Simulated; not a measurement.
# PrCuGe3, PBE: a self-consistent calculation at fixed positions

Program: an electronic-structure code (development build), plane waves with its own PAW datasets. The cell is a known structure type with other elements put in, then strained and with its atoms displaced. It was generated, and needn't be a real material.

## Input

Lengths are in Å, energies in eV and positions fractional. Keys for the starting density, mixing and convergence are left out.

```yaml
crystal:
  lattice:
    - [-0.13397, 4.038532, 0.029051]
    - [3.984682, -0.13397, 0.070842]
    - [1.837089, 1.916084, -5.252416]
  atoms:
    - { symbol: Pr, position: [0.153407, 0.137521, 0.705586] }
    - { symbol: Cu, position: [0.513114, 0.517371, 0.964786] }
    - { symbol: Ge, position: [0.887985, 0.406296, 0.199327] }
    - { symbol: Ge, position: [0.401056, 0.89754, 0.203608] }
    - { symbol: Ge, position: [0.747989, 0.747539, 0.50692] }
kpoints:
  mp_grid: { grid: [5, 5, 4], shift: [0.5, 0.0, 0.0] }
magnetization:
  spin_polarized: false
scf:
  occupations: { method: fermi_dirac }
  lower_state_search: "off"
hamiltonian:
  pseudopotentials: { kind: paw }
  xc: pbe
basis:
  ecutwfc: 420
```

## Result

- Free energy: -26445.0931 eV per cell, -5289.0186 eV per atom (its zero depends on the PAW datasets)
- Energy extrapolated to zero smearing: -26444.8884 eV per cell
- Valence electrons: 74
- k-points at the start of the run: 51
- Spin: not polarised

Electrons near each atom are the smooth valence density's integral over a sphere (radii in Å: Pr 1.40, Cu 1.40, Ge 1.40). The spheres may overlap, only waves up to 11 Å⁻¹ are summed, and the values aren't ionic charges.

| Atom | Electrons |
|---|---|
| Pr 1 | 10.55 |
| Cu 2 | 19.04 |
| Ge 3 | 13.22 |
| Ge 4 | 13.22 |
| Ge 5 | 13.33 |

Long-wave Fourier components of the smooth valence density, as its integral over the cell times exp(-iG·r), in electrons:

| h k l | d, Å | Re | Im |
|---|---|---|---|
| 0 0 1 | 5.300 | 9.35 | -9.61 |
| 1 0 0 | 3.788 | -12.3 | 6.80 |
| 0 1 0 | 3.767 | -11.5 | 7.49 |
| 1 0 1 | 3.748 | -10.8 | -6.38 |
| 0 1 1 | 3.681 | -11.9 | -6.28 |
| 1 -1 0 | 2.931 | 10.3 | -1.08 |
| 1 1 1 | 2.740 | 9.53 | 0.14 |
| 0 1 -1 | 2.688 | -17.5 | -6.76 |
| 1 0 -1 | 2.678 | -17.5 | -6.59 |
| 0 0 2 | 2.650 | 2.79 | -7.65 |
| 1 0 2 | 2.636 | -15.1 | 5.55 |
| 0 1 2 | 2.596 | -16.3 | 5.74 |
| 1 -1 1 | 2.581 | -2.58 | 24.5 |
| 1 -1 -1 | 2.549 | -1.66 | -23.8 |

This state isn't known to be the ground state.
